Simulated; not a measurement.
# V2Cl6, PBE: a self-consistent calculation at fixed positions

Program: an electronic-structure code (development build), plane waves with its own PAW datasets. The cell is strained, with displaced atoms. It was generated, and needn't be a real material.

## Input

Lengths are in Å, energies in eV and positions fractional. Keys for the starting density, mixing and convergence are left out.

```yaml
crystal:
  lattice:
    - [2.871658, 5.161307, -0.036758]
    - [-2.898508, 5.176809, -0.011341]
    - [-2.913994, 1.704068, 5.709041]
  atoms:
    - { symbol: V, position: [0.342609, 0.314029, 0.993379] }
    - { symbol: V, position: [0.661799, 0.676412, 0.011184] }
    - { symbol: Cl, position: [0.075034, 0.17572, 0.227053] }
    - { symbol: Cl, position: [0.733861, 0.853056, 0.221821] }
    - { symbol: Cl, position: [0.433615, 0.492637, 0.25176] }
    - { symbol: Cl, position: [0.910335, 0.839316, 0.752318] }
    - { symbol: Cl, position: [0.24486, 0.170318, 0.756116] }
    - { symbol: Cl, position: [0.591031, 0.497883, 0.763235] }
kpoints:
  mp_grid: { grid: [4, 4, 3], shift: [0.5, 0.5, 0.5] }
magnetization:
  spin_polarized: true
  magnetic_field: 42.97
scf:
  occupations: { method: fermi_dirac }
hamiltonian:
  pseudopotentials: { kind: paw }
  xc: pbe
basis:
  ecutwfc: 420
```

## Result

- Free energy: -12311.3489 eV per cell, -1538.9186 eV per atom (its zero depends on the PAW datasets)
- Energy extrapolated to zero smearing: -12311.2643 eV per cell
- Valence electrons: 68
- k-points at the start of the run: 24
- Spin: collinear
- Total spin moment of the cell: about 4.0 μB

Electrons near each atom are the smooth valence density's integral over a sphere (radii in Å: V 1.40, Cl 1.28). The spheres may overlap, only waves up to 11 Å⁻¹ are summed, and the values aren't ionic charges. The spin moments are the program's own, from other spheres that don't overlap.

| Atom | Electrons | Spin moment, μB |
|---|---|---|
| V 1 | 12.23 | 1.62 |
| V 2 | 12.27 | 1.59 |
| Cl 3 | 6.25 | -0.01 |
| Cl 4 | 6.35 | 0.00 |
| Cl 5 | 6.23 | -0.01 |
| Cl 6 | 6.22 | -0.01 |
| Cl 7 | 6.27 | -0.01 |
| Cl 8 | 6.23 | -0.01 |

Long-wave Fourier components of the smooth valence density, as the integral over the cell of the density times exp(-iG·r), in electrons:

| h k l | d, Å | Re | Im |
|---|---|---|---|
| 0 0 1 | 5.704 | 24.8 | -0.14 |
| 1 1 0 | 4.961 | -11.3 | -0.58 |
| 0 1 1 | 4.847 | -7.65 | -0.29 |
| 1 0 0 | 4.807 | -11.8 | 1.28 |
| 1 1 1 | 4.406 | -12.5 | -0.93 |
| 1 0 -1 | 4.357 | -11.6 | -0.23 |
| 0 1 0 | 4.343 | -8.10 | -1.19 |
| 1 1 -1 | 3.311 | -9.08 | -0.43 |
| 0 1 2 | 3.269 | -5.16 | -1.07 |
| 1 0 1 | 3.239 | -8.05 | 1.43 |
| 1 2 1 | 2.965 | 4.93 | 0.76 |
| 2 1 0 | 2.951 | 6.06 | 0.15 |
| 1 -1 -1 | 2.885 | 6.87 | -0.65 |
| 0 0 2 | 2.852 | -3.10 | -1.57 |

This state isn't known to be the ground state.
